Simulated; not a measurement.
# Ba2Cd2As2F2, LDA: a self-consistent calculation at fixed positions

Program: an electronic-structure code (development build), plane waves with its own PAW datasets. The cell is a known structure type with other elements put in, then strained and with its atoms displaced. It was generated, and needn't be a real material.

## Input

Lengths are in Å, energies in eV and positions fractional. Keys for the starting density, mixing and convergence are left out.

```yaml
crystal:
  lattice:
    - [4.469211, -0.103846, 0.001987]
    - [-0.103846, 4.396908, 0.078537]
    - [0.004227, 0.167048, 9.075505]
  atoms:
    - { symbol: Ba, position: [0.255318, 0.258799, 0.359035] }
    - { symbol: Ba, position: [0.753495, 0.737437, 0.64103] }
    - { symbol: Cd, position: [0.255371, 0.736019, 0.00137] }
    - { symbol: Cd, position: [0.743166, 0.243841, 0.003232] }
    - { symbol: As, position: [0.234173, 0.251053, 0.816015] }
    - { symbol: As, position: [0.761696, 0.763206, 0.184242] }
    - { symbol: F, position: [0.252127, 0.745798, 0.500987] }
    - { symbol: F, position: [0.752557, 0.247642, 0.499902] }
kpoints:
  mp_grid: { grid: [4, 4, 2], shift: [0.0, 0.5, 0.0] }
magnetization:
  spin_polarized: false
scf:
  occupations: { method: fermi_dirac }
  lower_state_search: "off"
hamiltonian:
  pseudopotentials: { kind: paw }
  xc: lda
basis:
  ecutwfc: 420
```

## Result

- Free energy: -38939.3080 eV per cell, -4867.4135 eV per atom (its zero depends on the PAW datasets)
- Energy extrapolated to zero smearing: -38939.3077 eV per cell
- Valence electrons: 104
- k-points at the start of the run: 16
- Spin: not polarised

Electrons near each atom are the smooth valence density's integral over a sphere (radii in Å: Ba 1.40, Cd 1.40, As 1.40, F 0.96). The spheres may overlap, only waves up to 11 Å⁻¹ are summed, and the values aren't ionic charges.

| Atom | Electrons |
|---|---|
| Ba 1 | 7.39 |
| Ba 2 | 7.39 |
| Cd 3 | 18.79 |
| Cd 4 | 18.80 |
| As 5 | 14.05 |
| As 6 | 14.07 |
| F 7 | 6.70 |
| F 8 | 6.70 |

Long-wave Fourier components of the smooth valence density, as its integral over the cell times exp(-iG·r), in electrons:

| h k l | d, Å | Re | Im |
|---|---|---|---|
| 0 0 1 | 9.071 | 24.9 | -0.51 |
| 0 0 2 | 4.535 | 26.4 | -0.99 |
| 1 0 0 | 4.465 | 0.83 | 0.02 |
| 0 1 0 | 4.391 | -0.73 | -0.10 |
| 0 1 1 | 4.010 | 13.5 | -1.15 |
| 1 0 1 | 4.010 | 13.5 | 0.51 |
| 1 0 -1 | 4.003 | -14.2 | -0.54 |
| 0 1 -1 | 3.897 | -13.3 | 0.99 |
| 0 1 2 | 3.214 | 21.7 | -0.64 |
| 1 -1 0 | 3.207 | -10.6 | 2.97 |
| 1 0 2 | 3.186 | 20.9 | -0.03 |
| 1 0 -2 | 3.179 | -25.4 | -0.09 |
| 0 1 -2 | 3.099 | -23.2 | 0.55 |
| 1 1 0 | 3.060 | 11.0 | 2.68 |

This state isn't known to be the ground state.
